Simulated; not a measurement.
# W2Se4S, LDA with spin-orbit coupling: a self-consistent calculation at fixed positions

Program: an electronic-structure code (development build), plane waves with its own PAW datasets. The cell is a crystal's, with a point defect. It was generated, and needn't be a real material.

## Input

Lengths are in Å, energies in eV and positions fractional. Keys for the starting density, mixing and convergence are left out.

```yaml
crystal:
  lattice:
    - [3.469924, -0.00538, -0.028487]
    - [-1.739621, 3.026331, 0.027008]
    - [-0.112491, 0.058199, 13.586047]
  atoms:
    - { symbol: W, position: [0.349704, 0.653091, 0.25358], spin: 1, spin_axis: [-0.00828, 0.00428, 0.99996] }
    - { symbol: W, position: [0.648824, 0.349096, 0.754691], spin: 1, spin_axis: [-0.00828, 0.00428, 0.99996] }
    - { symbol: Se, position: [0.323881, 0.661511, 0.629922] }
    - { symbol: Se, position: [0.624306, 0.312569, 0.11887] }
    - { symbol: Se, position: [0.339444, 0.661013, 0.883265] }
    - { symbol: Se, position: [0.666271, 0.346111, 0.375902] }
    - { symbol: S, position: [0.014868, 0.119504, 0.483399] }
kpoints:
  mp_grid: { grid: [6, 6, 2], shift: [0.0, 0.5, 0.5] }
magnetization:
  noncollinear: true
  spin_orbit: true
scf:
  occupations: { method: gaussian, width: 0.016 }
hamiltonian:
  pseudopotentials: { kind: paw_fr }
  xc: lda
basis:
  ecutwfc: 420
```

## Result

- Free energy: -42709.1812 eV per cell, -6101.3116 eV per atom (its zero depends on the PAW datasets)
- Energy extrapolated to zero smearing: -42709.1809 eV per cell
- Valence electrons: 98
- k-points at the start of the run: 72
- Spin: spinor wavefunctions, with every site's spin moment under 0.01 μB

Electrons near each atom are the smooth valence density's integral over a sphere (radii in Å: W 1.40, Se 1.40, S 1.32). The spheres may overlap, only waves up to 11 Å⁻¹ are summed, and the values aren't ionic charges.

| Atom | Electrons |
|---|---|
| W 1 | 12.28 |
| W 2 | 12.27 |
| Se 3 | 15.10 |
| Se 4 | 14.91 |
| Se 5 | 14.99 |
| Se 6 | 15.35 |
| S 7 | 5.36 |

Long-wave Fourier components of the smooth valence density, as its integral over the cell times exp(-iG·r), in electrons:

| h k l | d, Å | Re | Im |
|---|---|---|---|
| 0 0 1 | 13.584 | -4.34 | -0.35 |
| 0 0 2 | 6.792 | -17.3 | 2.27 |
| 0 0 3 | 4.528 | -0.81 | -1.94 |
| 0 0 4 | 3.396 | -26.9 | 1.84 |
| 0 1 0 | 3.023 | -28.5 | -2.16 |
| 1 -1 0 | 3.013 | -21.7 | 0.78 |
| 1 0 0 | 3.006 | -29.8 | -2.19 |
| 0 1 1 | 2.957 | -15.1 | -0.28 |
| 1 -1 -1 | 2.953 | 11.6 | -0.08 |
| 0 1 -1 | 2.946 | 13.3 | 2.00 |
| 1 0 -1 | 2.941 | -18.4 | -2.00 |
| 1 -1 1 | 2.930 | -14.3 | -2.67 |
| 1 0 1 | 2.928 | 7.93 | 0.63 |
| 1 -1 -2 | 2.773 | 6.32 | 0.40 |

This state isn't known to be the ground state.
